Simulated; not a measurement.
# Hf4C4, r2SCAN: a self-consistent calculation at fixed positions

Program: an electronic-structure code (development build), plane waves with its own PAW datasets. The cell is a known structure type with other elements put in, at an estimated volume, with no exact symmetry. It was generated, and needn't be a real material.

## Input

Lengths are in Å, energies in eV and positions fractional. Keys for the starting density, mixing and convergence are left out.

```yaml
crystal:
  lattice:
    - [-2.18111399, -0.06205906, 2.1770323]
    - [2.14906527, -4.50161202, 2.26910073]
    - [2.207812, 4.43624062, 2.07961218]
  atoms:
    - { symbol: Hf, position: [0.003602, 0.010174, 0.022084] }
    - { symbol: Hf, position: [0.980159, 0.479378, 0.479338] }
    - { symbol: Hf, position: [0.548453, 0.000601, 0.493938] }
    - { symbol: Hf, position: [0.503732, 0.506008, 0.991485] }
    - { symbol: C, position: [0.00271, 0.252166, 0.756759] }
    - { symbol: C, position: [0.997648, 0.754299, 0.269324] }
    - { symbol: C, position: [0.4678, 0.239253, 0.23028] }
    - { symbol: C, position: [0.476778, 0.74528, 0.744243] }
kpoints:
  mp_grid: { grid: [6, 4, 4], shift: [0.0, 0.0, 0.0] }
magnetization:
  spin_polarized: false
scf:
  occupations: { method: fermi_dirac }
  lower_state_search: "off"
hamiltonian:
  pseudopotentials: { kind: paw }
  xc: r2scan
basis:
  ecutwfc: 500
```

## Result

- Free energy: -63943.7371 eV per cell, -7992.9671 eV per atom (its zero depends on the PAW datasets)
- Energy extrapolated to zero smearing: -63943.7208 eV per cell
- Valence electrons: 120
- k-points at the start of the run: 52
- Spin: not polarised

Electrons near each atom are the smooth valence density's integral over a sphere (radii in Å: Hf 1.40, C 1.06). The spheres may overlap, only waves up to 11 Å⁻¹ are summed, and the values aren't ionic charges.

| Atom | Electrons |
|---|---|
| Hf 1 | 24.94 |
| Hf 2 | 24.81 |
| Hf 3 | 24.89 |
| Hf 4 | 24.79 |
| C 5 | 4.19 |
| C 6 | 4.26 |
| C 7 | 4.39 |
| C 8 | 4.07 |

Long-wave Fourier components of the smooth valence density, as its integral over the cell times exp(-iG·r), in electrons:

| h k l | d, Å | Re | Im |
|---|---|---|---|
| 0 1 0 | 5.118 | 0.35 | -3.54 |
| 0 0 1 | 5.019 | -0.01 | -5.54 |
| 0 1 -1 | 4.465 | 0.06 | 3.84 |
| 1 0 0 | 3.080 | 0.77 | 6.68 |
| 0 1 1 | 3.077 | -0.91 | -1.12 |
| 0 2 -1 | 2.702 | 0.11 | -3.33 |
| 1 1 0 | 2.663 | 0.91 | -1.53 |
| 0 1 -2 | 2.658 | 0.55 | 6.58 |
| 1 0 -1 | 2.654 | -1.29 | -2.27 |
| 1 -1 0 | 2.615 | 0.86 | 5.61 |
| 1 0 1 | 2.597 | -0.65 | -11.2 |
| 1 1 -1 | 2.584 | 53.2 | -5.23 |
| 0 2 0 | 2.559 | 53.3 | 0.47 |
| 0 0 2 | 2.509 | 52.1 | 2.56 |

This state isn't known to be the ground state.
